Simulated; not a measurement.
# Ga4Ni2Y2, r2SCAN: a self-consistent calculation at fixed positions

Program: an electronic-structure code (development build), plane waves with its own PAW datasets. The cell is strained, with displaced atoms. It was generated, and needn't be a real material.

## Input

Lengths are in Å, energies in eV and positions fractional. Keys for the starting density, mixing and convergence are left out.

```yaml
crystal:
  lattice:
    - [4.103308, 0.004071, -0.020064]
    - [2.046702, -5.054831, -0.058198]
    - [0.032153, -0.063455, -6.655979]
  atoms:
    - { symbol: Ga, position: [0.415819, 0.282731, 0.929884] }
    - { symbol: Ga, position: [0.640915, 0.757703, 0.472157] }
    - { symbol: Ga, position: [0.64116, 0.715911, 0.040158] }
    - { symbol: Ga, position: [0.356483, 0.297552, 0.573338] }
    - { symbol: Ni, position: [0.79008, 0.422822, 0.776327] }
    - { symbol: Ni, position: [0.266908, 0.541468, 0.244686] }
    - { symbol: "Y", position: [0.076494, 0.875222, 0.755767] }
    - { symbol: "Y", position: [0.87429, 0.181047, 0.241677] }
kpoints:
  mp_grid: { grid: [5, 4, 3], shift: [0.0, 0.0, 0.5] }
magnetization:
  spin_polarized: false
scf:
  occupations: { method: fermi_dirac }
  lower_state_search: "off"
hamiltonian:
  pseudopotentials: { kind: paw }
  xc: r2scan
basis:
  ecutwfc: 500
```

## Result

- Free energy: -34575.3412 eV per cell, -4321.9177 eV per atom (its zero depends on the PAW datasets)
- Energy extrapolated to zero smearing: -34575.2895 eV per cell
- Valence electrons: 110
- k-points at the start of the run: 31
- Spin: not polarised

Electrons near each atom are the smooth valence density's integral over a sphere (radii in Å: Ga 1.40, Ni 1.38, Y 1.40). The spheres may overlap, only waves up to 11 Å⁻¹ are summed, and the values aren't ionic charges.

| Atom | Electrons |
|---|---|
| Ga 1 | 12.51 |
| Ga 2 | 12.08 |
| Ga 3 | 12.21 |
| Ga 4 | 12.30 |
| Ni 5 | 18.04 |
| Ni 6 | 17.75 |
| Y 7 | 8.96 |
| Y 8 | 8.94 |

Long-wave Fourier components of the smooth valence density, as its integral over the cell times exp(-iG·r), in electrons:

| h k l | d, Å | Re | Im |
|---|---|---|---|
| 0 0 1 | 6.655 | 4.09 | 5.14 |
| 0 1 0 | 5.056 | -28.4 | -4.58 |
| 0 1 1 | 4.064 | 8.65 | -0.25 |
| 0 1 -1 | 3.990 | -17.1 | -3.56 |
| 1 0 0 | 3.805 | -15.4 | 3.96 |
| 1 1 0 | 3.799 | -2.15 | 3.20 |
| 0 0 2 | 3.327 | -10.2 | 1.92 |
| 1 1 1 | 3.323 | 18.3 | -5.06 |
| 1 0 1 | 3.306 | -13.7 | 6.74 |
| 1 0 -1 | 3.300 | 11.4 | 1.67 |
| 1 1 -1 | 3.277 | -8.02 | 0.27 |
| 0 1 2 | 2.804 | 17.1 | 7.41 |
| 0 1 -2 | 2.756 | 11.8 | 9.67 |
| 1 -1 0 | 2.607 | 16.5 | 3.19 |

This state isn't known to be the ground state.
